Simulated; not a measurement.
# Te2Rb4O6, PBE: a self-consistent calculation at fixed positions

Program: an electronic-structure code (development build), plane waves with its own PAW datasets. The cell matches entry 7222622 of the Crystallography Open Database, at 1.013 times its volume per atom.

## Input

Lengths are in Å, energies in eV and positions fractional. Keys for the starting density, mixing and convergence are left out.

```yaml
crystal:
  lattice:
    - [0.0, 6.508743, 0.0]
    - [5.644929, -3.254372, 0.0]
    - [0.0, 0.0, -7.523223]
  atoms:
    - { symbol: Te, position: [0.34, 0.68, 0.648] }
    - { symbol: Te, position: [0.66, 0.32, 0.352] }
    - { symbol: Rb, position: [0.666, 0.332, 0.875] }
    - { symbol: Rb, position: [0.334, 0.668, 0.125] }
    - { symbol: O, position: [0.766, 0.532, 0.546] }
    - { symbol: O, position: [0.234, 0.468, 0.454] }
    - { symbol: Rb, position: [0.0, 0.0, 0.5] }
    - { symbol: Rb, position: [0.0, 0.0, 0.0] }
    - { symbol: O, position: [0.19, 0.81, 0.781] }
    - { symbol: O, position: [0.38, 0.19, 0.219] }
    - { symbol: O, position: [0.81, 0.19, 0.219] }
    - { symbol: O, position: [0.62, 0.81, 0.781] }
kpoints:
  mp_grid: { grid: [3, 3, 3], shift: [0.0, 0.5, 0.0] }
magnetization:
  spin_polarized: false
scf:
  occupations: { method: gaussian, width: 0.119 }
  lower_state_search: "off"
hamiltonian:
  pseudopotentials: { kind: paw }
  xc: pbe
basis:
  ecutwfc: 420
```

## Result

- Free energy: -30429.9957 eV per cell, -2535.8330 eV per atom (its zero depends on the PAW datasets)
- Energy extrapolated to zero smearing: -30429.9623 eV per cell
- Valence electrons: 104
- k-points at the start of the run: 10
- Spin: not polarised

Electrons near each atom are the smooth valence density's integral over a sphere (radii in Å: Te 1.40, Rb 1.40, O 0.95). The spheres may overlap, only waves up to 11 Å⁻¹ are summed, and the values aren't ionic charges.

| Atom | Electrons |
|---|---|
| Te 1 | 14.82 |
| Te 2 | 14.82 |
| Rb 3 | 7.47 |
| Rb 4 | 7.47 |
| O 5 | 5.63 |
| O 6 | 5.63 |
| Rb 7 | 7.50 |
| Rb 8 | 7.51 |
| O 9 | 5.67 |
| O 10 | 5.67 |
| O 11 | 5.67 |
| O 12 | 5.67 |

Long-wave Fourier components of the smooth valence density, as its integral over the cell times exp(-iG·r), in electrons:

| h k l | d, Å | Re | Im |
|---|---|---|---|
| 0 0 1 | 7.523 | -13.0 | 0.00 |
| 0 1 0 | 5.645 | -6.86 | 0.00 |
| 1 0 0 | 5.639 | -10.3 | 0.00 |
| 1 -1 0 | 5.639 | -10.3 | 0.00 |
| 0 1 1 | 4.515 | -17.0 | 0.00 |
| 0 1 -1 | 4.515 | 44.3 | 0.00 |
| 1 0 1 | 4.512 | 9.72 | 0.00 |
| 1 0 -1 | 4.512 | -6.76 | 0.00 |
| 1 -1 1 | 4.512 | -6.76 | 0.00 |
| 1 -1 -1 | 4.512 | 9.72 | 0.00 |
| 0 0 2 | 3.762 | -5.85 | 0.00 |
| 1 1 0 | 3.258 | 36.0 | 0.00 |
| 1 -2 0 | 3.258 | 36.0 | 0.00 |
| 2 -1 0 | 3.254 | 30.5 | 0.00 |

This state isn't known to be the ground state.
